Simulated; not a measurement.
# Ti3H6Ag2Zn2, PBE: a self-consistent calculation at fixed positions

Program: an electronic-structure code (development build), plane waves with its own PAW datasets. The cell is a stack of two films. It was generated, and needn't be a real material.

## Input

Lengths are in Å, energies in eV and positions fractional. Keys for the starting density, mixing and convergence are left out.

```yaml
crystal:
  lattice:
    - [3.14928, 0.001669, 0.000956]
    - [0.785917, -2.930383, -0.00162]
    - [0.004457, 0.009289, 14.746736]
  atoms:
    - { symbol: Ti, position: [0.774234, 0.103332, 0.099903] }
    - { symbol: Ti, position: [0.063999, 0.388838, 0.243707] }
    - { symbol: Ti, position: [0.351859, 0.738032, 0.411308] }
    - { symbol: H, position: [0.000686, 0.467174, 0.121661] }
    - { symbol: H, position: [0.3931, 0.738462, 0.286636] }
    - { symbol: H, position: [0.684171, 0.085382, 0.439998] }
    - { symbol: H, position: [0.326708, 0.770088, 0.03302] }
    - { symbol: H, position: [0.689136, 0.130682, 0.21037] }
    - { symbol: H, position: [0.053327, 0.457496, 0.380652] }
    - { symbol: Ag, position: [0.194357, 0.656485, 0.694244] }
    - { symbol: Ag, position: [0.126322, 0.685696, 0.938517] }
    - { symbol: Zn, position: [0.607302, 0.092743, 0.583549] }
    - { symbol: Zn, position: [0.56754, 0.12199, 0.815652] }
kpoints:
  mp_grid: { grid: [6, 6, 2], shift: [0.5, 0.5, 0.0] }
magnetization:
  spin_polarized: false
scf:
  occupations: { method: fermi_dirac }
  lower_state_search: "off"
hamiltonian:
  pseudopotentials: { kind: paw }
  xc: pbe
basis:
  ecutwfc: 420
```

## Result

- Free energy: -29412.9160 eV per cell, -2262.5320 eV per atom (its zero depends on the PAW datasets)
- Energy extrapolated to zero smearing: -29412.8470 eV per cell
- Valence electrons: 104
- k-points at the start of the run: 36
- Spin: not polarised

Electrons near each atom are the smooth valence density's integral over a sphere (radii in Å: Ti 1.40, H 0.66, Ag 1.40, Zn 1.40). The spheres may overlap, only waves up to 11 Å⁻¹ are summed, and the values aren't ionic charges.

| Atom | Electrons |
|---|---|
| Ti 1 | 11.40 |
| Ti 2 | 11.29 |
| Ti 3 | 11.24 |
| H 4 | 0.84 |
| H 5 | 0.73 |
| H 6 | 0.70 |
| H 7 | 0.74 |
| H 8 | 0.82 |
| H 9 | 0.80 |
| Ag 10 | 18.22 |
| Ag 11 | 18.28 |
| Zn 12 | 11.26 |
| Zn 13 | 11.30 |

Long-wave Fourier components of the smooth valence density, as its integral over the cell times exp(-iG·r), in electrons:

| h k l | d, Å | Re | Im |
|---|---|---|---|
| 0 0 1 | 14.747 | 5.46 | 12.6 |
| 0 0 2 | 7.373 | -5.61 | -1.76 |
| 0 0 3 | 4.916 | 7.79 | 3.15 |
| 0 0 4 | 3.687 | -6.55 | 14.5 |
| 1 0 0 | 3.042 | 2.46 | -13.8 |
| 1 0 1 | 2.980 | 21.3 | -5.50 |
| 1 0 -1 | 2.979 | 7.11 | 10.6 |
| 0 0 5 | 2.949 | -0.39 | -0.64 |
| 0 1 0 | 2.931 | 0.61 | 9.69 |
| 0 1 -1 | 2.875 | 8.50 | -3.69 |
| 0 1 1 | 2.874 | -10.8 | 2.98 |
| 1 0 2 | 2.813 | 9.19 | 2.65 |
| 1 0 -2 | 2.811 | -14.8 | 7.08 |
| 0 1 -2 | 2.725 | 19.0 | 13.7 |

This state isn't known to be the ground state.
